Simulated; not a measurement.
# Si4Cu4Tb3, a composed functional: a self-consistent calculation at fixed positions

Program: an electronic-structure code (development build), plane waves with its own PAW datasets. The cell is disordered. It was generated, and needn't be a real material.

## Input

Lengths are in Å, energies in eV and positions fractional. Keys for the starting density, mixing and convergence are left out.

```yaml
crystal:
  lattice:
    - [6.280208, 0.70194, 0.500006]
    - [1.317122, 5.517244, -0.834595]
    - [-2.109794, 0.049432, 5.495932]
  symmetry: { detect: false, time_reversal: true }
  atoms:
    - { symbol: Si, position: [0.221219, 0.874813, 0.3127] }
    - { symbol: Si, position: [0.157256, 0.388016, 0.441052] }
    - { symbol: Cu, position: [0.729155, 0.685696, 0.011761], spin: 1.0 }
    - { symbol: Cu, position: [0.562599, 0.054159, 0.693697], spin: 1.0 }
    - { symbol: Cu, position: [0.897947, 0.256663, 0.101131], spin: 1.0 }
    - { symbol: Cu, position: [0.355385, 0.695418, 0.750047], spin: 1.0 }
    - { symbol: Si, position: [0.639175, 0.010311, 0.302589] }
    - { symbol: Si, position: [0.014726, 0.722634, 0.861628] }
    - { symbol: Tb, position: [0.652279, 0.583301, 0.42749], spin: 6.0 }
    - { symbol: Tb, position: [0.976403, 0.100793, 0.640442], spin: 6.0 }
    - { symbol: Tb, position: [0.314289, 0.323967, 0.04283], spin: 6.0 }
kpoints:
  mp_grid: { grid: [3, 4, 3], shift: [0.0, 0.0, 0.0] }
magnetization:
  spin_polarized: true
scf:
  occupations: { method: gaussian, width: 0.0443 }
  lower_state_search: standard
hamiltonian:
  pseudopotentials: { kind: paw }
  xc:
    exchange: { pbe: { weight: 1.0, kappa: 1.104, mu: 0.2044 } }
    correlation: { pbe: 1.0 }
basis:
  ecutwfc: 420
```

## Result

- Free energy: -58815.0751 eV per cell, -5346.8250 eV per atom (its zero depends on the PAW datasets)
- Energy extrapolated to zero smearing: -58815.0695 eV per cell
- Valence electrons: 149
- k-points at the start of the run: 19
- Spin: collinear
- Total spin moment of the cell: about 17.9 μB

Electrons near each atom are the smooth valence density's integral over a sphere (radii in Å: Si 1.40, Cu 1.40, Tb 1.40). The spheres may overlap, only waves up to 11 Å⁻¹ are summed, and the values aren't ionic charges. The spin moments are the program's own, from other spheres that don't overlap.

| Atom | Electrons | Spin moment, μB |
|---|---|---|
| Si 1 | 3.23 | -0.02 |
| Si 2 | 3.29 | -0.02 |
| Cu 3 | 18.73 | -0.01 |
| Cu 4 | 18.47 | 0.01 |
| Cu 5 | 18.61 | 0.01 |
| Cu 6 | 18.59 | 0.00 |
| Si 7 | 3.61 | -0.02 |
| Si 8 | 3.47 | -0.02 |
| Tb 9 | 16.99 | 5.86 |
| Tb 10 | 17.10 | 5.91 |
| Tb 11 | 17.04 | 5.86 |

Long-wave Fourier components of the smooth valence density, as its integral over the cell times exp(-iG·r), in electrons:

| h k l | d, Å | Re | Im |
|---|---|---|---|
| 1 0 0 | 5.839 | -11.8 | 18.3 |
| 0 0 1 | 5.602 | 13.5 | 19.1 |
| 0 1 0 | 5.379 | -2.89 | -3.70 |
| 1 1 0 | 4.663 | 1.46 | -23.3 |
| 1 0 -1 | 4.606 | -6.13 | 12.5 |
| 1 1 -1 | 4.261 | -6.07 | -6.43 |
| 0 1 -1 | 4.164 | -1.30 | -30.3 |
| 0 1 1 | 3.647 | -27.2 | 14.8 |
| 1 0 1 | 3.646 | 20.0 | -14.2 |
| 1 -1 0 | 3.497 | 12.8 | 26.2 |
| 1 1 1 | 3.152 | -28.0 | 12.2 |
| 1 -1 -1 | 3.038 | 21.9 | 20.5 |
| 2 1 -1 | 3.000 | -7.17 | 1.58 |
| 2 1 0 | 2.935 | 45.9 | -30.1 |

This state isn't known to be the ground state. An open f shell has many self-consistent states, and a run often ends in a higher one.
